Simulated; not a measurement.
# Sn2Cd2Se8Li4, a composed functional: a self-consistent calculation at fixed positions

Program: an electronic-structure code (development build), plane waves with its own PAW datasets. The cell is a known structure type with other elements put in, then strained and with its atoms displaced. It was generated, and needn't be a real material.

## Input

Lengths are in Å, energies in eV and positions fractional. Keys for the starting density, mixing and convergence are left out.

```yaml
crystal:
  lattice:
    - [8.24215, -0.01482, -0.011212]
    - [-0.012981, 7.378661, 0.149175]
    - [-0.009145, 0.138904, 6.87608]
  atoms:
    - { symbol: Sn, position: [0.492463, 0.159276, 0.82505] }
    - { symbol: Sn, position: [0.984875, 0.829497, 0.286186] }
    - { symbol: Cd, position: [0.502582, 0.838463, 0.303153] }
    - { symbol: Cd, position: [0.992838, 0.149255, 0.797162] }
    - { symbol: Se, position: [0.497524, 0.205378, 0.156165] }
    - { symbol: Se, position: [0.994826, 0.811043, 0.696139] }
    - { symbol: Se, position: [0.507109, 0.812553, 0.70312] }
    - { symbol: Se, position: [0.991361, 0.157697, 0.207805] }
    - { symbol: Se, position: [0.269227, 0.325787, 0.686686] }
    - { symbol: Se, position: [0.260751, 0.672348, 0.204291] }
    - { symbol: Se, position: [0.746139, 0.332422, 0.697264] }
    - { symbol: Se, position: [0.760287, 0.670249, 0.181911] }
    - { symbol: Li, position: [0.228456, 0.335011, 0.317225] }
    - { symbol: Li, position: [0.24586, 0.646082, 0.819431] }
    - { symbol: Li, position: [0.76906, 0.327163, 0.294695] }
    - { symbol: Li, position: [0.733137, 0.647382, 0.816681] }
kpoints:
  mp_grid: { grid: [3, 3, 3], shift: [0.0, 0.5, 0.5] }
magnetization:
  spin_polarized: false
scf:
  occupations: { method: gaussian, width: 0.0147 }
  lower_state_search: "off"
hamiltonian:
  pseudopotentials: { kind: paw }
  xc:
    exchange: { pbe: { weight: 1.0, kappa: 1.004, mu: 0.1277 } }
    correlation: { pbe: { weight: 1.0, beta: 0.0707 } }
basis:
  ecutwfc: 420
```

## Result

- Free energy: -72425.3069 eV per cell, -4526.5817 eV per atom (its zero depends on the PAW datasets)
- Energy extrapolated to zero smearing: -72425.3069 eV per cell
- Valence electrons: 208
- k-points at the start of the run: 14
- Spin: not polarised

Electrons near each atom are the smooth valence density's integral over a sphere (radii in Å: Sn 1.40, Cd 1.40, Se 1.40, Li 1.40). The spheres may overlap, only waves up to 11 Å⁻¹ are summed, and the values aren't ionic charges.

| Atom | Electrons |
|---|---|
| Sn 1 | 12.44 |
| Sn 2 | 12.33 |
| Cd 3 | 18.75 |
| Cd 4 | 18.74 |
| Se 5 | 15.16 |
| Se 6 | 14.98 |
| Se 7 | 14.98 |
| Se 8 | 15.13 |
| Se 9 | 15.14 |
| Se 10 | 15.08 |
| Se 11 | 15.08 |
| Se 12 | 15.19 |
| Li 13 | 2.74 |
| Li 14 | 2.74 |
| Li 15 | 2.80 |
| Li 16 | 2.93 |

Long-wave Fourier components of the smooth valence density, as its integral over the cell times exp(-iG·r), in electrons:

| h k l | d, Å | Re | Im |
|---|---|---|---|
| 1 0 0 | 8.242 | -1.84 | 3.60 |
| 0 1 0 | 7.374 | 22.9 | 1.71 |
| 0 0 1 | 6.872 | 5.14 | 0.77 |
| 1 -1 0 | 5.505 | 6.50 | 7.31 |
| 1 1 0 | 5.486 | 3.30 | -5.29 |
| 1 0 -1 | 5.285 | -0.60 | -4.90 |
| 1 0 1 | 5.271 | -1.58 | 9.57 |
| 0 1 1 | 5.132 | 38.3 | -13.3 |
| 0 1 -1 | 4.929 | -33.7 | -13.7 |
| 1 -1 -1 | 4.365 | -1.42 | -12.5 |
| 1 1 1 | 4.348 | 1.28 | 8.15 |
| 1 -1 1 | 4.231 | 3.81 | -1.81 |
| 1 1 -1 | 4.229 | 1.68 | 0.61 |
| 2 0 0 | 4.121 | 43.1 | 10.5 |

This state isn't known to be the ground state.
